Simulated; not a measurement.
# WCl6, a composed functional: a self-consistent calculation at fixed positions

Program: an electronic-structure code (development build), plane waves with its own PAW datasets. The cell matches entry 1537510 of the Crystallography Open Database, at 1.007 times its volume per atom.

## Input

Lengths are in Å, energies in eV and positions fractional. Keys for the starting density, mixing and convergence are left out.

```yaml
crystal:
  lattice:
    - [3.050637, 5.283856, 0.0]
    - [-3.050637, 5.283856, 0.0]
    - [-3.050637, 1.761282, 5.572124]
  atoms:
    - { symbol: W, position: [0.0, 0.0, 0.0] }
    - { symbol: Cl, position: [0.375, 0.84, 0.24] }
    - { symbol: Cl, position: [0.785, 0.135, 0.24] }
    - { symbol: Cl, position: [0.08, 0.545, 0.24] }
    - { symbol: Cl, position: [0.625, 0.16, 0.76] }
    - { symbol: Cl, position: [0.215, 0.865, 0.76] }
    - { symbol: Cl, position: [0.92, 0.455, 0.76] }
kpoints:
  mp_grid: { grid: [4, 4, 3], shift: [0.0, 0.5, 0.0] }
magnetization:
  spin_polarized: false
scf:
  occupations: { method: fermi_dirac }
  lower_state_search: "off"
hamiltonian:
  pseudopotentials: { kind: paw }
  xc: { exchange: rpw86, correlation: lyp }
basis:
  ecutwfc: 420
```

## Result

- Free energy: -17029.0816 eV per cell, -2432.7259 eV per atom (its zero depends on the PAW datasets)
- Energy extrapolated to zero smearing: -17029.0814 eV per cell
- Valence electrons: 56
- k-points at the start of the run: 24
- Spin: not polarised

Electrons near each atom are the smooth valence density's integral over a sphere (radii in Å: W 1.40, Cl 1.28). The spheres may overlap, only waves up to 11 Å⁻¹ are summed, and the values aren't ionic charges.

| Atom | Electrons |
|---|---|
| W 1 | 12.78 |
| Cl 2 | 6.28 |
| Cl 3 | 6.28 |
| Cl 4 | 6.28 |
| Cl 5 | 6.28 |
| Cl 6 | 6.28 |
| Cl 7 | 6.28 |

Long-wave Fourier components of the smooth valence density, as its integral over the cell times exp(-iG·r), in electrons:

| h k l | d, Å | Re | Im |
|---|---|---|---|
| 0 0 1 | 5.572 | 13.2 | 0.00 |
| 1 1 0 | 5.038 | 14.8 | 0.00 |
| 1 0 0 | 5.038 | 14.8 | 0.00 |
| 0 1 1 | 5.038 | 14.8 | 0.00 |
| 0 1 0 | 4.466 | 12.3 | 0.00 |
| 1 0 -1 | 4.466 | 12.3 | 0.00 |
| 1 1 1 | 4.466 | 12.3 | 0.00 |
| 1 1 -1 | 3.278 | 6.26 | 0.00 |
| 1 0 1 | 3.278 | 6.26 | 0.00 |
| 0 1 2 | 3.278 | 6.26 | 0.00 |
| 1 2 1 | 3.051 | -2.68 | 0.00 |
| 1 -1 -1 | 3.051 | -2.69 | 0.00 |
| 2 1 0 | 3.051 | -2.68 | 0.00 |
| 0 1 -1 | 2.825 | 4.27 | 0.00 |

This state isn't known to be the ground state.
